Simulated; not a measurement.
# Fe2Rb2S4, PBE: a self-consistent calculation at fixed positions

Program: an electronic-structure code (development build), plane waves with its own PAW datasets. The cell is a slab in vacuum. It was generated, and needn't be a real material.

## Input

Lengths are in Å, energies in eV and positions fractional. Keys for the starting density, mixing and convergence are left out.

```yaml
crystal:
  lattice:
    - [6.802096, 0.0, 0.0]
    - [0.941132, -5.30055, 0.0]
    - [0.0, 0.0, 16.112308]
  atoms:
    - { symbol: Fe, position: [0.141643, 0.78035, 0.058765] }
    - { symbol: Fe, position: [0.122824, 0.373134, 0.07222] }
    - { symbol: Rb, position: [0.138087, 0.120998, 0.303618] }
    - { symbol: Rb, position: [0.592586, 0.457813, 0.200211] }
    - { symbol: S, position: [0.339813, 0.985604, 0.107297] }
    - { symbol: S, position: [0.631734, 0.996978, 0.316242] }
    - { symbol: S, position: [0.866868, 0.089539, 0.037713] }
    - { symbol: S, position: [0.080729, 0.611847, 0.199578] }
kpoints:
  mp_grid: { grid: [3, 4, 1], shift: [0.0, 0.0, 0.0] }
magnetization:
  spin_polarized: false
scf:
  occupations: { method: fermi_dirac }
  lower_state_search: "off"
hamiltonian:
  pseudopotentials: { kind: paw }
  xc: pbe
basis:
  ecutwfc: 420
```

## Result

- Free energy: -19103.0527 eV per cell, -2387.8816 eV per atom (its zero depends on the PAW datasets)
- Energy extrapolated to zero smearing: -19102.8040 eV per cell
- Valence electrons: 74
- k-points at the start of the run: 7
- Spin: not polarised

Electrons near each atom are the smooth valence density's integral over a sphere (radii in Å: Fe 1.40, Rb 1.40, S 1.32). The spheres may overlap, only waves up to 11 Å⁻¹ are summed, and the values aren't ionic charges.

| Atom | Electrons |
|---|---|
| Fe 1 | 15.86 |
| Fe 2 | 15.41 |
| Rb 3 | 7.46 |
| Rb 4 | 7.46 |
| S 5 | 5.35 |
| S 6 | 5.02 |
| S 7 | 5.09 |
| S 8 | 5.15 |

Long-wave Fourier components of the smooth valence density, as its integral over the cell times exp(-iG·r), in electrons:

| h k l | d, Å | Re | Im |
|---|---|---|---|
| 0 0 1 | 16.112 | 38.4 | -45.0 |
| 0 0 2 | 8.056 | 5.88 | -28.6 |
| 1 0 0 | 6.697 | 19.9 | -22.2 |
| 1 0 1 | 6.184 | 8.07 | -25.2 |
| 1 0 -1 | 6.184 | 29.0 | -12.0 |
| 0 0 3 | 5.371 | 11.6 | -21.9 |
| 0 1 0 | 5.301 | 1.01 | -1.50 |
| 1 0 2 | 5.150 | -1.12 | -23.2 |
| 1 0 -2 | 5.150 | 30.9 | 0.50 |
| 0 1 1 | 5.035 | -8.23 | 3.76 |
| 0 1 -1 | 5.035 | -2.86 | 3.40 |
| 1 1 0 | 4.563 | 1.49 | 2.59 |
| 0 1 2 | 4.428 | 4.95 | 15.6 |
| 0 1 -2 | 4.428 | -2.78 | -7.03 |

This state isn't known to be the ground state.
